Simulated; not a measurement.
# SmCo2Li2, PBE: a self-consistent calculation at fixed positions

Program: an electronic-structure code (development build), plane waves with its own PAW datasets. The cell is a known structure type with other elements put in, at an estimated volume. It was generated, and needn't be a real material.

## Input

Lengths are in Å, energies in eV and positions fractional. Keys for the starting density, mixing and convergence are left out.

```yaml
crystal:
  lattice:
    - [0.0, 3.723003, 0.0]
    - [3.723003, 0.0, 0.0]
    - [1.861501, 1.861501, -5.258975]
  atoms:
    - { symbol: Sm, position: [0.0, 0.0, 0.0], spin: 5, spin_axis: [1.0, 0.0, 0.0] }
    - { symbol: Co, position: [0.75, 0.25, 0.5], spin: 3, spin_axis: [-0.5, 0.86602, 0.0] }
    - { symbol: Co, position: [0.25, 0.75, 0.5], spin: 3, spin_axis: [-0.49999, -0.86603, 0.0] }
    - { symbol: Li, position: [0.375, 0.375, 0.25] }
    - { symbol: Li, position: [0.625, 0.625, 0.75] }
kpoints:
  mp_grid: { grid: [5, 5, 4], shift: [0.0, 0.0, 0.5] }
magnetization:
  noncollinear: true
  spin_orbit: false
scf:
  occupations: { method: gaussian, width: 0.0102 }
hamiltonian:
  pseudopotentials: { kind: paw }
  xc: pbe
basis:
  ecutwfc: 420
```

## Result

- Free energy: -18903.9097 eV per cell, -3780.7819 eV per atom (its zero depends on the PAW datasets)
- Energy extrapolated to zero smearing: -18903.9095 eV per cell
- Valence electrons: 56
- k-points at the start of the run: 30
- Spin: spinor wavefunctions
- Total spin moment of the cell: about (4.4, 0.0, 0.0) μB

Electrons near each atom are the smooth valence density's integral over a sphere (radii in Å: Sm 1.40, Co 1.39, Li 1.40). The spheres may overlap, only waves up to 11 Å⁻¹ are summed, and the values aren't ionic charges. The spin moments are the program's own, under a smooth weight round each atom that overlaps its neighbours', so an atom can show some of a neighbour's spin and they needn't add up to the total.

| Atom | Electrons | Spin moment (x, y, z), μB |
|---|---|---|
| Sm 1 | 13.85 | 5.49, 0.00, 0.00 |
| Co 2 | 16.59 | -1.29, 0.00, 0.00 |
| Co 3 | 16.59 | -1.29, 0.00, 0.00 |
| Li 4 | 3.47 | 0.15, 0.00, 0.00 |
| Li 5 | 3.47 | 0.15, 0.00, 0.00 |

Long-wave Fourier components of the smooth valence density, as its integral over the cell times exp(-iG·r), in electrons:

| h k l | d, Å | Re | Im |
|---|---|---|---|
| 0 0 1 | 5.259 | -17.9 | 0.00 |
| 0 1 0 | 3.510 | 7.11 | 0.00 |
| 0 1 1 | 3.510 | 7.11 | 0.00 |
| 1 0 0 | 3.510 | 7.11 | 0.00 |
| 1 0 1 | 3.510 | 7.11 | 0.00 |
| 1 1 1 | 2.633 | -12.3 | 0.00 |
| 1 -1 0 | 2.633 | -12.3 | 0.00 |
| 0 0 2 | 2.630 | 27.3 | 0.00 |
| 0 1 2 | 2.552 | 9.79 | 0.00 |
| 0 1 -1 | 2.552 | 9.78 | 0.00 |
| 1 0 2 | 2.552 | 9.79 | 0.00 |
| 1 0 -1 | 2.552 | 9.78 | 0.00 |
| 1 1 0 | 2.354 | 28.3 | 0.00 |
| 1 1 2 | 2.354 | 28.3 | 0.00 |

This state isn't known to be the ground state. An open f shell has many self-consistent states, and a run often ends in a higher one.
